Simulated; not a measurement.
# La2Ga2, PBE: a self-consistent calculation at fixed positions

Program: an electronic-structure code (development build), plane waves with its own PAW datasets. The cell is a known structure type with other elements put in, then strained and with its atoms displaced. It was generated, and needn't be a real material.

## Input

Lengths are in Å, energies in eV and positions fractional. Keys for the starting density, mixing and convergence are left out.

```yaml
crystal:
  lattice:
    - [4.606726, -0.001737, -0.000564]
    - [2.305549, -5.792769, 0.002706]
    - [0.000533, 0.002242, -4.347959]
  atoms:
    - { symbol: La, position: [0.127344, 0.714034, 0.744744] }
    - { symbol: La, position: [0.850295, 0.2874, 0.247058] }
    - { symbol: Ga, position: [0.430023, 0.146525, 0.764048] }
    - { symbol: Ga, position: [0.563966, 0.852237, 0.221175] }
kpoints:
  mp_grid: { grid: [4, 3, 4], shift: [0.5, 0.5, 0.5] }
magnetization:
  spin_polarized: false
scf:
  occupations: { method: fermi_dirac }
  lower_state_search: "off"
hamiltonian:
  pseudopotentials: { kind: paw }
  xc: pbe
basis:
  ecutwfc: 420
```

## Result

- Free energy: -20068.5916 eV per cell, -5017.1479 eV per atom (its zero depends on the PAW datasets)
- Energy extrapolated to zero smearing: -20068.5153 eV per cell
- Valence electrons: 48
- k-points at the start of the run: 24
- Spin: not polarised

Electrons near each atom are the smooth valence density's integral over a sphere (radii in Å: La 1.40, Ga 1.40). The spheres may overlap, only waves up to 11 Å⁻¹ are summed, and the values aren't ionic charges.

| Atom | Electrons |
|---|---|
| La 1 | 8.19 |
| La 2 | 8.18 |
| Ga 3 | 12.01 |
| Ga 4 | 12.02 |

Long-wave Fourier components of the smooth valence density, as its integral over the cell times exp(-iG·r), in electrons:

| h k l | d, Å | Re | Im |
|---|---|---|---|
| 0 1 0 | 5.792 | 10.4 | 0.07 |
| 0 0 1 | 4.348 | 2.83 | 0.13 |
| 1 1 0 | 4.282 | -11.1 | 0.08 |
| 1 0 0 | 4.279 | -11.3 | 0.21 |
| 0 1 -1 | 3.479 | -4.37 | 0.31 |
| 0 1 1 | 3.475 | 7.54 | 0.66 |
| 1 1 -1 | 3.051 | 13.1 | 0.10 |
| 1 0 1 | 3.051 | 11.3 | 0.93 |
| 1 1 1 | 3.051 | -17.5 | -1.36 |
| 1 0 -1 | 3.049 | -15.9 | 0.00 |
| 1 2 0 | 2.960 | -9.59 | -0.50 |
| 1 -1 0 | 2.958 | -10.8 | -0.57 |
| 0 2 0 | 2.896 | -11.8 | 0.02 |
| 1 2 -1 | 2.448 | 17.4 | -0.23 |

This state isn't known to be the ground state.
